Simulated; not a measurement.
# FeNi, PBE: a self-consistent calculation at fixed positions

Program: an electronic-structure code (development build), plane waves with its own PAW datasets. The cell is a known structure type with other elements put in, at an estimated volume. It was generated, and needn't be a real material.

## Input

Lengths are in Å, energies in eV and positions fractional. Keys for the starting density, mixing and convergence are left out.

```yaml
crystal:
  lattice:
    - [2.81548031, 0.0, 0.0]
    - [0.0, 2.81548031, 0.0]
    - [0.0, 0.0, 2.81548031]
  atoms:
    - { symbol: Fe, position: [0.0, 0.0, 0.0], spin: 3.18, spin_axis: [0.96564, 0.25663, -0.04106] }
    - { symbol: Ni, position: [0.5, 0.5, 0.5], spin: 1.59, spin_axis: [-0.4533, -0.21825, -0.86422] }
kpoints:
  mp_grid: { grid: [6, 6, 6], shift: [0.5, 0.5, 0.5] }
magnetization:
  noncollinear: true
  spin_orbit: false
scf:
  occupations: { method: gaussian, width: 0.1134 }
hamiltonian:
  pseudopotentials: { kind: paw }
  xc: pbe
basis:
  ecutwfc: 420
```

## Result

The moments were held by a constraint that the input above leaves out: spin_locking {"lock_directions": true}.

- Free energy: -10319.7818 eV per cell, -5159.8909 eV per atom (its zero depends on the PAW datasets)
- Energy extrapolated to zero smearing: -10319.7635 eV per cell
- Valence electrons: 34
- k-points at the start of the run: 10
- Spin: spinor wavefunctions
- Total spin moment of the cell: about (2.7, 0.7, -0.1) μB

Electrons near each atom are the smooth valence density's integral over a sphere (radii in Å: Fe 1.40, Ni 1.38). The spheres may overlap, only waves up to 11 Å⁻¹ are summed, and the values aren't ionic charges. The spin moments are the program's own, under a smooth weight round each atom that overlaps its neighbours', so an atom can show some of a neighbour's spin and they needn't add up to the total.

| Atom | Electrons | Spin moment (x, y, z), μB |
|---|---|---|
| Fe 1 | 15.89 | 2.58, 0.69, -0.11 |
| Ni 2 | 18.01 | 0.09, 0.02, 0.00 |

Long-wave Fourier components of the smooth valence density, as the integral over the cell of the density times exp(-iG·r), in electrons:

| h k l | d, Å | Re | Im |
|---|---|---|---|
| 0 0 1 | 2.816 | -2.22 | 0.00 |
| 0 1 0 | 2.816 | -2.22 | 0.00 |
| 1 0 0 | 2.816 | -2.22 | 0.00 |
| 0 1 1 | 1.991 | 18.7 | 0.00 |
| 0 1 -1 | 1.991 | 18.7 | 0.00 |
| 1 0 1 | 1.991 | 18.7 | 0.00 |
| 1 0 -1 | 1.991 | 18.7 | 0.00 |
| 1 1 0 | 1.991 | 18.7 | 0.00 |
| 1 -1 0 | 1.991 | 18.7 | 0.00 |
| 1 1 1 | 1.625 | -1.91 | 0.00 |
| 1 1 -1 | 1.625 | -1.91 | 0.00 |
| 1 -1 1 | 1.625 | -1.91 | 0.00 |
| 1 -1 -1 | 1.625 | -1.91 | 0.00 |
| 0 0 2 | 1.408 | 12.6 | 0.00 |
